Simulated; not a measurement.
# Ni2Si2Gd, a composed functional: a self-consistent calculation at fixed positions

Program: an electronic-structure code (development build), plane waves with its own PAW datasets. The cell is a known structure type with other elements put in, at an estimated volume. It was generated, and needn't be a real material.

## Input

Lengths are in Å, energies in eV and positions fractional. Keys for the starting density, mixing and convergence are left out.

```yaml
crystal:
  lattice:
    - [0.0, 4.00428781, 0.0]
    - [4.00428781, 0.0, 0.0]
    - [2.00214391, 2.00214391, -4.73498112]
  atoms:
    - { symbol: Ni, position: [0.75, 0.25, 0.5], spin: 2.0 }
    - { symbol: Ni, position: [0.25, 0.75, 0.5], spin: 2.0 }
    - { symbol: Si, position: [0.375, 0.375, 0.25] }
    - { symbol: Si, position: [0.625, 0.625, 0.75] }
    - { symbol: Gd, position: [0.0, 0.0, 0.0], spin: 7.0 }
kpoints:
  mp_grid: { grid: [5, 5, 4], shift: [0, 0, 0] }
magnetization:
  spin_polarized: true
scf:
  occupations: { method: gaussian, width: 0.0359 }
hamiltonian:
  pseudopotentials: { kind: paw }
  xc: { exchange: pbe, correlation: pbe, exx: { coeff: 0.068 } }
basis:
  ecutwfc: 420
```

## Result

- Free energy: -22286.9351 eV per cell, -4457.3870 eV per atom (its zero depends on the PAW datasets)
- Energy extrapolated to zero smearing: -22286.9349 eV per cell
- Valence electrons: 62
- k-points at the start of the run: 33
- Spin: collinear
- Total spin moment of the cell: about 7.2 μB

Electrons near each atom are the smooth valence density's integral over a sphere (radii in Å: Ni 1.38, Si 1.40, Gd 1.40). The spheres may overlap, only waves up to 11 Å⁻¹ are summed, and the values aren't ionic charges. The spin moments are the program's own, from other spheres that don't overlap.

| Atom | Electrons | Spin moment, μB |
|---|---|---|
| Ni 1 | 17.95 | 0.05 |
| Ni 2 | 17.95 | 0.05 |
| Si 3 | 3.72 | -0.01 |
| Si 4 | 3.72 | -0.01 |
| Gd 5 | 15.75 | 7.03 |

Long-wave Fourier components of the smooth valence density, as its integral over the cell times exp(-iG·r), in electrons:

| h k l | d, Å | Re | Im |
|---|---|---|---|
| 0 0 1 | 4.735 | -17.9 | 0.00 |
| 0 1 0 | 3.688 | 9.69 | 0.00 |
| 0 1 1 | 3.688 | 9.69 | 0.00 |
| 1 0 0 | 3.688 | 9.69 | 0.00 |
| 1 0 1 | 3.688 | 9.69 | 0.00 |
| 1 1 1 | 2.832 | -14.9 | 0.00 |
| 1 -1 0 | 2.832 | -14.9 | 0.00 |
| 0 1 2 | 2.479 | 9.30 | 0.00 |
| 1 0 2 | 2.479 | 9.30 | 0.00 |
| 0 1 -1 | 2.479 | 9.31 | 0.00 |
| 1 0 -1 | 2.479 | 9.31 | 0.00 |
| 1 1 0 | 2.430 | 32.6 | 0.00 |
| 1 1 2 | 2.430 | 32.6 | 0.00 |
| 1 -1 1 | 2.430 | 32.6 | 0.00 |

This state isn't known to be the ground state.
